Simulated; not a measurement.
# Cu2Se2Co2O2, r2SCAN: a self-consistent calculation at fixed positions

Program: an electronic-structure code (development build), plane waves with its own PAW datasets. The cell is a known structure type with other elements put in, then strained and with its atoms displaced. It was generated, and needn't be a real material.

## Input

Lengths are in Å, energies in eV and positions fractional. Keys for the starting density, mixing and convergence are left out.

```yaml
crystal:
  lattice:
    - [3.818163, -0.013895, -6.0e-05]
    - [-0.013895, 3.867945, -0.026755]
    - [-0.000135, -0.060518, 8.700846]
  atoms:
    - { symbol: Cu, position: [0.728873, 0.208526, 0.496222] }
    - { symbol: Cu, position: [0.264995, 0.754858, 0.476789] }
    - { symbol: Se, position: [0.213176, 0.250733, 0.324894] }
    - { symbol: Se, position: [0.730404, 0.743653, 0.64322] }
    - { symbol: Co, position: [0.225293, 0.748242, 0.000461] }
    - { symbol: Co, position: [0.740807, 0.24093, 0.024533] }
    - { symbol: O, position: [0.270375, 0.247872, 0.910184] }
    - { symbol: O, position: [0.762284, 0.716391, 0.077259] }
kpoints:
  mp_grid: { grid: [5, 5, 2], shift: [0.5, 0.0, 0.5] }
magnetization:
  spin_polarized: false
scf:
  occupations: { method: fermi_dirac }
  lower_state_search: "off"
hamiltonian:
  pseudopotentials: { kind: paw }
  xc: r2scan
basis:
  ecutwfc: 500
```

## Result

- Free energy: -35614.2141 eV per cell, -4451.7768 eV per atom (its zero depends on the PAW datasets)
- Energy extrapolated to zero smearing: -35614.0498 eV per cell
- Valence electrons: 116
- k-points at the start of the run: 25
- Spin: not polarised

Electrons near each atom are the smooth valence density's integral over a sphere (radii in Å: Cu 1.40, Se 1.40, Co 1.39, O 0.95). The spheres may overlap, only waves up to 11 Å⁻¹ are summed, and the values aren't ionic charges.

| Atom | Electrons |
|---|---|
| Cu 1 | 18.87 |
| Cu 2 | 18.88 |
| Se 3 | 15.13 |
| Se 4 | 15.19 |
| Co 5 | 16.57 |
| Co 6 | 16.63 |
| O 7 | 5.51 |
| O 8 | 5.65 |

Long-wave Fourier components of the smooth valence density, as its integral over the cell times exp(-iG·r), in electrons:

| h k l | d, Å | Re | Im |
|---|---|---|---|
| 0 0 1 | 8.700 | -10.4 | -6.85 |
| 0 0 2 | 4.350 | 54.8 | -0.65 |
| 0 1 0 | 3.868 | 3.72 | 0.43 |
| 1 0 0 | 3.818 | -1.20 | 0.34 |
| 0 1 -1 | 3.553 | 10.8 | -2.00 |
| 0 1 1 | 3.516 | -19.6 | -2.19 |
| 1 0 -1 | 3.496 | 18.8 | 1.70 |
| 1 0 1 | 3.496 | -10.3 | -5.65 |
| 0 1 -2 | 2.910 | -15.0 | 3.64 |
| 0 0 3 | 2.900 | 16.0 | -6.43 |
| 0 1 2 | 2.871 | 23.4 | 6.09 |
| 1 0 -2 | 2.870 | -36.1 | 2.14 |
| 1 0 2 | 2.869 | 29.8 | 6.57 |
| 1 -1 0 | 2.727 | -23.2 | 2.36 |

This state isn't known to be the ground state.
